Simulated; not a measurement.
# Sc2V2O2C2, PBE: a self-consistent calculation at fixed positions

Program: an electronic-structure code (development build), plane waves with its own PAW datasets. The cell is a known structure type with other elements put in, at an estimated volume. It was generated, and needn't be a real material.

## Input

Lengths are in Å, energies in eV and positions fractional. Keys for the starting density, mixing and convergence are left out.

```yaml
crystal:
  lattice:
    - [1.61008668, 2.78874524, 0.0]
    - [-1.61008668, 2.78874524, 0.0]
    - [0.0, -1.85916382, 9.91633219]
  atoms:
    - { symbol: Sc, position: [0.0, 0.0, 0.0] }
    - { symbol: Sc, position: [0.5, 0.5, 0.5] }
    - { symbol: V, position: [0.73919, 0.73919, 0.21757], spin: 2.0 }
    - { symbol: V, position: [0.26081, 0.26081, 0.78243], spin: -2.0 }
    - { symbol: O, position: [0.19972, 0.19972, 0.59916] }
    - { symbol: O, position: [0.80028, 0.80028, 0.40084] }
    - { symbol: C, position: [0.61816, 0.61816, 0.85448] }
    - { symbol: C, position: [0.38184, 0.38184, 0.14552] }
kpoints:
  mp_grid: { grid: [6, 6, 2], shift: [0.5, 0.5, 0.0] }
magnetization:
  spin_polarized: true
  magnetic_field: 126.88
scf:
  occupations: { method: fermi_dirac }
hamiltonian:
  pseudopotentials: { kind: paw }
  xc: pbe
basis:
  ecutwfc: 420
```

## Result

- Free energy: -11740.5692 eV per cell, -1467.5711 eV per atom (its zero depends on the PAW datasets)
- Energy extrapolated to zero smearing: -11740.4946 eV per cell
- Valence electrons: 68
- k-points at the start of the run: 24
- Spin: collinear
- Total spin moment of the cell: about 0.1 μB

Electrons near each atom are the smooth valence density's integral over a sphere (radii in Å: Sc 1.40, V 1.40, O 0.95, C 1.06). The spheres may overlap, only waves up to 11 Å⁻¹ are summed, and the values aren't ionic charges. The spin moments are the program's own, from other spheres that don't overlap.

| Atom | Electrons | Spin moment, μB |
|---|---|---|
| Sc 1 | 10.07 | 0.00 |
| Sc 2 | 10.14 | 0.00 |
| V 3 | 13.19 | 0.19 |
| V 4 | 13.19 | -0.11 |
| O 5 | 5.83 | 0.00 |
| O 6 | 5.83 | 0.00 |
| C 7 | 3.98 | 0.01 |
| C 8 | 3.98 | -0.02 |

Long-wave Fourier components of the smooth valence density, as its integral over the cell times exp(-iG·r), in electrons:

| h k l | d, Å | Re | Im |
|---|---|---|---|
| 0 0 1 | 9.916 | 0.32 | 0.00 |
| 0 0 2 | 4.958 | -0.69 | 0.00 |
| 0 0 3 | 3.305 | -12.5 | 0.00 |
| 0 1 0 | 2.777 | -1.63 | 0.00 |
| 1 0 0 | 2.777 | -1.63 | 0.00 |
| 1 1 -1 | 2.777 | -1.63 | 0.00 |
| 0 1 -1 | 2.741 | -10.1 | 0.00 |
| 1 0 -1 | 2.741 | -10.1 | 0.00 |
| 1 1 0 | 2.741 | -10.1 | 0.00 |
| 0 1 1 | 2.611 | 24.0 | 0.00 |
| 1 0 1 | 2.611 | 24.0 | 0.00 |
| 1 1 -2 | 2.611 | 24.0 | 0.00 |
| 0 1 -2 | 2.525 | 6.40 | 0.00 |
| 1 0 -2 | 2.525 | 6.40 | 0.00 |

This state isn't known to be the ground state.
